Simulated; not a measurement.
# Tl2Ba2Se8B2, a composed functional: a self-consistent calculation at fixed positions

Program: an electronic-structure code (development build), plane waves with its own PAW datasets. The cell is a known structure type with other elements put in, at an estimated volume. It was generated, and needn't be a real material.

## Input

Lengths are in Å, energies in eV and positions fractional. Keys for the starting density, mixing and convergence are left out.

```yaml
crystal:
  lattice:
    - [0.0, 6.449571, 0.0]
    - [7.739134, -3.224786, 0.0]
    - [1.570122, 0.0, -7.6463]
  atoms:
    - { symbol: Tl, position: [0.4535, 0.907, 0.2573] }
    - { symbol: Tl, position: [0.5465, 0.093, 0.7427] }
    - { symbol: Ba, position: [0.81908, 0.63816, 0.69226] }
    - { symbol: Ba, position: [0.18092, 0.36184, 0.30774] }
    - { symbol: Se, position: [0.3411, 0.6822, 0.5497] }
    - { symbol: Se, position: [0.6589, 0.3178, 0.4503] }
    - { symbol: Se, position: [0.9657, 0.9314, 0.3195] }
    - { symbol: Se, position: [0.0343, 0.0686, 0.6805] }
    - { symbol: Se, position: [0.61098, 0.71916, 0.0688] }
    - { symbol: Se, position: [0.89182, 0.28084, 0.9312] }
    - { symbol: Se, position: [0.38902, 0.28084, 0.9312] }
    - { symbol: Se, position: [0.10818, 0.71916, 0.0688] }
    - { symbol: B, position: [0.8969, 0.7938, 0.1556] }
    - { symbol: B, position: [0.1031, 0.2062, 0.8444] }
kpoints:
  mp_grid: { grid: [3, 3, 3], shift: [0.0, 0.5, 0.0] }
magnetization:
  spin_polarized: false
scf:
  occupations: { method: gaussian, width: 0.1001 }
  lower_state_search: "off"
hamiltonian:
  pseudopotentials: { kind: paw }
  xc:
    exchange: { pbe: { weight: 1.0, kappa: 0.661, mu: 0.2523 } }
    correlation: pbe
basis:
  ecutwfc: 420
```

## Result

- Free energy: -79113.4997 eV per cell, -5650.9643 eV per atom (its zero depends on the PAW datasets)
- Energy extrapolated to zero smearing: -79113.4935 eV per cell
- Valence electrons: 180
- k-points at the start of the run: 10
- Spin: not polarised

Electrons near each atom are the smooth valence density's integral over a sphere (radii in Å: Tl 1.40, Ba 1.40, Se 1.40, B 1.15). The spheres may overlap, only waves up to 11 Å⁻¹ are summed, and the values aren't ionic charges.

| Atom | Electrons |
|---|---|
| Tl 1 | 11.24 |
| Tl 2 | 11.24 |
| Ba 3 | 7.32 |
| Ba 4 | 7.32 |
| Se 5 | 14.95 |
| Se 6 | 14.95 |
| Se 7 | 15.28 |
| Se 8 | 15.28 |
| Se 9 | 15.23 |
| Se 10 | 15.23 |
| Se 11 | 15.23 |
| Se 12 | 15.23 |
| B 13 | 3.44 |
| B 14 | 3.44 |

Long-wave Fourier components of the smooth valence density, as its integral over the cell times exp(-iG·r), in electrons:

| h k l | d, Å | Re | Im |
|---|---|---|---|
| 0 0 1 | 7.646 | 9.13 | 0.00 |
| 0 1 0 | 7.581 | 13.4 | 0.00 |
| 0 1 1 | 6.023 | 25.3 | 0.00 |
| 1 0 0 | 5.935 | 2.07 | 0.00 |
| 1 -1 0 | 5.935 | 2.07 | 0.00 |
| 0 1 -1 | 4.912 | -36.9 | 0.00 |
| 1 -1 -1 | 4.878 | 2.47 | 0.00 |
| 1 0 1 | 4.878 | 2.47 | 0.00 |
| 1 0 -1 | 4.519 | 5.11 | 0.00 |
| 1 -1 1 | 4.519 | 5.11 | 0.00 |
| 1 -2 0 | 3.978 | 22.6 | 0.00 |
| 1 1 0 | 3.978 | 22.6 | 0.00 |
| 0 0 2 | 3.823 | 10.9 | 0.00 |
| 0 2 0 | 3.791 | -44.2 | 0.00 |

This state isn't known to be the ground state.
